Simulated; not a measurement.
# ScS5, PBE: a self-consistent calculation at fixed positions

Program: an electronic-structure code (development build), plane waves with its own PAW datasets. The system is an isolated atom, molecule or cluster in a periodic box.

## Input

Lengths are in Å, energies in eV and positions fractional. Keys for the starting density, mixing and convergence are left out.

```yaml
crystal:
  lattice:
    - [15.481709, 0.0, 0.0]
    - [0.0, 15.481709, 0.0]
    - [0.0, 0.0, 15.481709]
  atoms:
    - { symbol: Sc, position: [0.5, 0.5, 0.5] }
    - { symbol: S, position: [0.64944151, 0.5, 0.5] }
    - { symbol: S, position: [0.425279245, 0.629420144, 0.5] }
    - { symbol: S, position: [0.425279245, 0.370579856, 0.5] }
    - { symbol: S, position: [0.5, 0.5, 0.64944151] }
    - { symbol: S, position: [0.5, 0.5, 0.35055849] }
kpoints:
  mp_grid: { grid: [1, 1, 1], shift: [0.0, 0.0, 0.0] }
magnetization:
  spin_polarized: false
scf:
  occupations: { method: fermi_dirac }
  lower_state_search: "off"
hamiltonian:
  pseudopotentials: { kind: paw }
  xc: pbe
total_charge: -1
basis:
  ecutwfc: 420
```

## Result

- Free energy: -6645.8039 eV per cell, -1107.6340 eV per atom (its zero depends on the PAW datasets)
- Energy extrapolated to zero smearing: -6645.5197 eV per cell
- Valence electrons: 42
- k-points at the start of the run: 1
- Spin: not polarised

Electrons near each atom are the smooth valence density's integral over a sphere (radii in Å: Sc 1.40, S 1.32). The spheres may overlap, only waves up to 11 Å⁻¹ are summed, and the values aren't ionic charges.

| Atom | Electrons |
|---|---|
| Sc 1 | 10.31 |
| S 2 | 5.05 |
| S 3 | 5.05 |
| S 4 | 5.05 |
| S 5 | 5.01 |
| S 6 | 5.01 |

Long-wave Fourier components of the smooth valence density, as its integral over the cell times exp(-iG·r), in electrons:

| h k l | d, Å | Re | Im |
|---|---|---|---|
| 0 0 1 | 15.482 | -35.7 | 0.00 |
| 0 1 0 | 15.482 | -36.8 | 0.00 |
| 1 0 0 | 15.482 | -36.8 | -0.60 |
| 0 1 1 | 10.947 | 30.9 | 0.00 |
| 0 1 -1 | 10.947 | 30.9 | 0.00 |
| 1 0 1 | 10.947 | 30.9 | 0.58 |
| 1 0 -1 | 10.947 | 30.9 | 0.58 |
| 1 1 0 | 10.947 | 32.3 | -1.09 |
| 1 -1 0 | 10.947 | 32.3 | -1.09 |
| 1 1 1 | 8.938 | -26.7 | 1.05 |
| 1 1 -1 | 8.938 | -26.7 | 1.05 |
| 1 -1 1 | 8.938 | -26.7 | 1.05 |
| 1 -1 -1 | 8.938 | -26.7 | 1.05 |
| 0 0 2 | 7.741 | 22.9 | 0.00 |

This state isn't known to be the ground state.
